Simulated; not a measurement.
# N4Sr4, revPBE with spin-orbit coupling: a self-consistent calculation at fixed positions

Program: an electronic-structure code (development build), plane waves with its own PAW datasets. The cell matches entry 1534681 of the Crystallography Open Database, at 1.048 times its volume per atom.

## Input

Lengths are in Å, energies in eV and positions fractional. Keys for the starting density, mixing and convergence are left out.

```yaml
crystal:
  lattice:
    - [6.8364632, 1.93493241, 0.0]
    - [6.8364632, -1.93493241, 0.0]
    - [0.56111821, 0.0, -6.80605973]
  atoms:
    - { symbol: "N", position: [0.0221, 0.0221, 0.9167] }
    - { symbol: "N", position: [0.9779, 0.9779, 0.0833] }
    - { symbol: Sr, position: [0.3559, 0.3559, 0.908] }
    - { symbol: Sr, position: [0.6441, 0.6441, 0.092] }
    - { symbol: "N", position: [0.2441, 0.2441, 0.2514] }
    - { symbol: "N", position: [0.7559, 0.7559, 0.7486] }
    - { symbol: Sr, position: [0.154, 0.154, 0.6074] }
    - { symbol: Sr, position: [0.846, 0.846, 0.3926] }
kpoints:
  mp_grid: { grid: [5, 5, 3], shift: [0.5, 0.5, 0.5] }
magnetization:
  noncollinear: true
  spin_orbit: true
scf:
  occupations: { method: fermi_dirac }
hamiltonian:
  pseudopotentials: { kind: paw_fr }
  xc: revpbe
basis:
  ecutwfc: 420
```

## Result

- Free energy: -15743.0604 eV per cell, -1967.8825 eV per atom (its zero depends on the PAW datasets)
- Energy extrapolated to zero smearing: -15742.9931 eV per cell
- Valence electrons: 60
- k-points at the start of the run: 24
- Spin: spinor wavefunctions, with every site's spin moment under 0.01 μB

Electrons near each atom are the smooth valence density's integral over a sphere (radii in Å: N 1.02, Sr 1.40). The spheres may overlap, only waves up to 11 Å⁻¹ are summed, and the values aren't ionic charges.

| Atom | Electrons |
|---|---|
| N 1 | 5.27 |
| N 2 | 5.27 |
| Sr 3 | 8.10 |
| Sr 4 | 8.10 |
| N 5 | 4.66 |
| N 6 | 4.66 |
| Sr 7 | 8.13 |
| Sr 8 | 8.13 |

Long-wave Fourier components of the smooth valence density, as its integral over the cell times exp(-iG·r), in electrons:

| h k l | d, Å | Re | Im |
|---|---|---|---|
| 1 1 0 | 6.813 | -10.8 | 0.00 |
| 0 0 1 | 6.806 | 8.92 | 0.00 |
| 1 1 1 | 5.026 | 9.79 | 0.00 |
| 1 1 -1 | 4.629 | 6.94 | 0.00 |
| 0 1 0 | 3.723 | 7.44 | 0.00 |
| 1 0 0 | 3.723 | 7.44 | 0.00 |
| 2 2 0 | 3.407 | -3.49 | 0.00 |
| 0 0 2 | 3.403 | 2.06 | 0.00 |
| 0 1 1 | 3.297 | -1.33 | 0.00 |
| 1 0 1 | 3.297 | -1.33 | 0.00 |
| 0 1 -1 | 3.236 | -6.29 | 0.00 |
| 1 0 -1 | 3.236 | -6.29 | 0.00 |
| 2 2 1 | 3.152 | 4.72 | 0.00 |
| 1 1 2 | 3.150 | -7.29 | 0.00 |

A later search on this cell and these settings reached a state 2.1 meV per atom lower, so the state above isn't the ground state.
